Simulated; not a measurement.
# O8Lu2V2, PBE: a self-consistent calculation at fixed positions

Program: an electronic-structure code (development build), plane waves with its own PAW datasets. The cell is strained, with displaced atoms. It was generated, and needn't be a real material.

## Input

Lengths are in Å, energies in eV and positions fractional. Keys for the starting density, mixing and convergence are left out.

```yaml
crystal:
  lattice:
    - [-3.58596033, 3.5757298, 3.15086474]
    - [3.59392341, -3.58134883, 3.1662461]
    - [3.58335168, 3.57874018, -3.15722814]
  atoms:
    - { symbol: O, position: [0.54578039, 0.36176806, 0.1880562] }
    - { symbol: O, position: [0.10343354, 0.42234175, 0.31037068] }
    - { symbol: O, position: [0.16928449, 0.37286181, 0.80977507] }
    - { symbol: O, position: [0.10148759, 0.78610401, 0.66989399] }
    - { symbol: O, position: [0.20562742, 0.89222571, 0.30186453] }
    - { symbol: O, position: [0.66304232, 0.46226673, 0.8041418] }
    - { symbol: O, position: [0.58678495, 0.90779852, 0.68457785] }
    - { symbol: O, position: [0.63998975, 0.81995962, 0.18595553] }
    - { symbol: Lu, position: [0.99551717, 0.00751744, 0.00180707] }
    - { symbol: Lu, position: [0.7380759, 0.24946546, 0.50651495] }
    - { symbol: V, position: [0.4862908, 0.50727085, 0.99918263] }
    - { symbol: V, position: [0.23382461, 0.72531225, 0.50335121] }
kpoints:
  mp_grid: { grid: [4, 4, 4], shift: [0.5, 0.0, 0.0] }
magnetization:
  spin_polarized: false
scf:
  occupations: { method: fermi_dirac, width: 0.0636 }
  lower_state_search: "off"
hamiltonian:
  pseudopotentials: { kind: paw }
  xc: pbe
basis:
  ecutwfc: 420
```

## Result

- Free energy: -39840.3438 eV per cell, -3320.0286 eV per atom (its zero depends on the PAW datasets)
- Energy extrapolated to zero smearing: -39840.3438 eV per cell
- Valence electrons: 124
- k-points at the start of the run: 32
- Spin: not polarised

Electrons near each atom are the smooth valence density's integral over a sphere (radii in Å: O 0.95, Lu 1.40, V 1.40). The spheres may overlap, only waves up to 11 Å⁻¹ are summed, and the values aren't ionic charges.

| Atom | Electrons |
|---|---|
| O 1 | 5.76 |
| O 2 | 5.97 |
| O 3 | 5.89 |
| O 4 | 5.99 |
| O 5 | 5.69 |
| O 6 | 5.70 |
| O 7 | 5.77 |
| O 8 | 5.93 |
| Lu 9 | 22.68 |
| Lu 10 | 22.78 |
| V 11 | 16.20 |
| V 12 | 16.62 |

Long-wave Fourier components of the smooth valence density, as its integral over the cell times exp(-iG·r), in electrons:

| h k l | d, Å | Re | Im |
|---|---|---|---|
| 1 -1 0 | 5.069 | -1.33 | 1.69 |
| 0 0 1 | 5.065 | -0.57 | 0.61 |
| 0 1 0 | 4.748 | 3.75 | -6.27 |
| 0 1 -1 | 4.740 | 6.58 | 6.65 |
| 1 0 -1 | 4.736 | 8.50 | -6.80 |
| 1 0 0 | 4.731 | 6.47 | 6.79 |
| 1 -1 -1 | 3.589 | 61.5 | 5.94 |
| 1 -1 1 | 3.577 | 60.8 | 1.73 |
| 1 1 -1 | 3.159 | 1.30 | -4.07 |
| 1 -2 0 | 2.864 | 5.83 | -3.28 |
| 0 1 1 | 2.861 | 5.18 | 2.48 |
| 1 -2 1 | 2.860 | 1.25 | 2.74 |
| 1 0 -2 | 2.858 | 2.26 | 2.76 |
| 2 -1 -1 | 2.857 | 0.64 | 1.84 |

This state isn't known to be the ground state.
